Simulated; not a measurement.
# B2Ru3Er, r2SCAN: a self-consistent calculation at fixed positions

Program: an electronic-structure code (development build), plane waves with its own PAW datasets. The cell matches entry 1510672 of the Crystallography Open Database, at 1.024 times its volume per atom.

## Input

Lengths are in Å, energies in eV and positions fractional. Keys for the starting density, mixing and convergence are left out.

```yaml
crystal:
  lattice:
    - [2.755253, 4.772238, 0.0]
    - [-2.755253, 4.772238, 0.0]
    - [0.0, 0.0, 3.041009]
  atoms:
    - { symbol: B, position: [0.3333, 0.3334, 0.0] }
    - { symbol: B, position: [0.6666, 0.6667, 0.0] }
    - { symbol: Ru, position: [0.5, 0.5, 0.5] }
    - { symbol: Ru, position: [0.5, 0.0, 0.5] }
    - { symbol: Ru, position: [0.0, 0.5, 0.5] }
    - { symbol: Er, position: [0.0, 0.0, 0.0] }
kpoints:
  mp_grid: { grid: [4, 4, 6], shift: [0.0, 0.0, 0.0] }
magnetization:
  spin_polarized: false
scf:
  occupations: { method: fermi_dirac }
  lower_state_search: "off"
hamiltonian:
  pseudopotentials: { kind: paw }
  xc: r2scan
basis:
  ecutwfc: 500
```

## Result

- Free energy: -30084.5692 eV per cell, -5014.0949 eV per atom (its zero depends on the PAW datasets)
- Energy extrapolated to zero smearing: -30084.3465 eV per cell
- Valence electrons: 76
- k-points at the start of the run: 28
- Spin: not polarised

Electrons near each atom are the smooth valence density's integral over a sphere (radii in Å: B 1.15, Ru 1.40, Er 1.40). The spheres may overlap, only waves up to 11 Å⁻¹ are summed, and the values aren't ionic charges.

| Atom | Electrons |
|---|---|
| B 1 | 3.12 |
| B 2 | 3.12 |
| Ru 3 | 15.49 |
| Ru 4 | 15.49 |
| Ru 5 | 15.49 |
| Er 6 | 20.03 |

Long-wave Fourier components of the smooth valence density, as its integral over the cell times exp(-iG·r), in electrons:

| h k l | d, Å | Re | Im |
|---|---|---|---|
| 0 1 0 | 4.772 | 3.03 | 0.00 |
| 1 0 0 | 4.772 | 3.03 | 0.00 |
| 1 1 0 | 4.772 | 3.03 | 0.00 |
| 0 0 1 | 3.041 | -11.9 | 0.00 |
| 1 -1 0 | 2.755 | 6.98 | 0.00 |
| 1 2 0 | 2.755 | 6.98 | 0.00 |
| 2 1 0 | 2.755 | 6.98 | 0.00 |
| 0 1 1 | 2.565 | 20.1 | 0.00 |
| 0 1 -1 | 2.565 | 20.1 | 0.00 |
| 1 0 1 | 2.565 | 20.1 | 0.00 |
| 1 0 -1 | 2.565 | 20.1 | 0.00 |
| 1 1 1 | 2.565 | 20.1 | 0.00 |
| 1 1 -1 | 2.565 | 20.1 | 0.00 |
| 0 2 0 | 2.386 | 33.7 | 0.00 |

A later search on this cell and these settings reached a state 12 meV per atom lower, so the state above isn't the ground state.
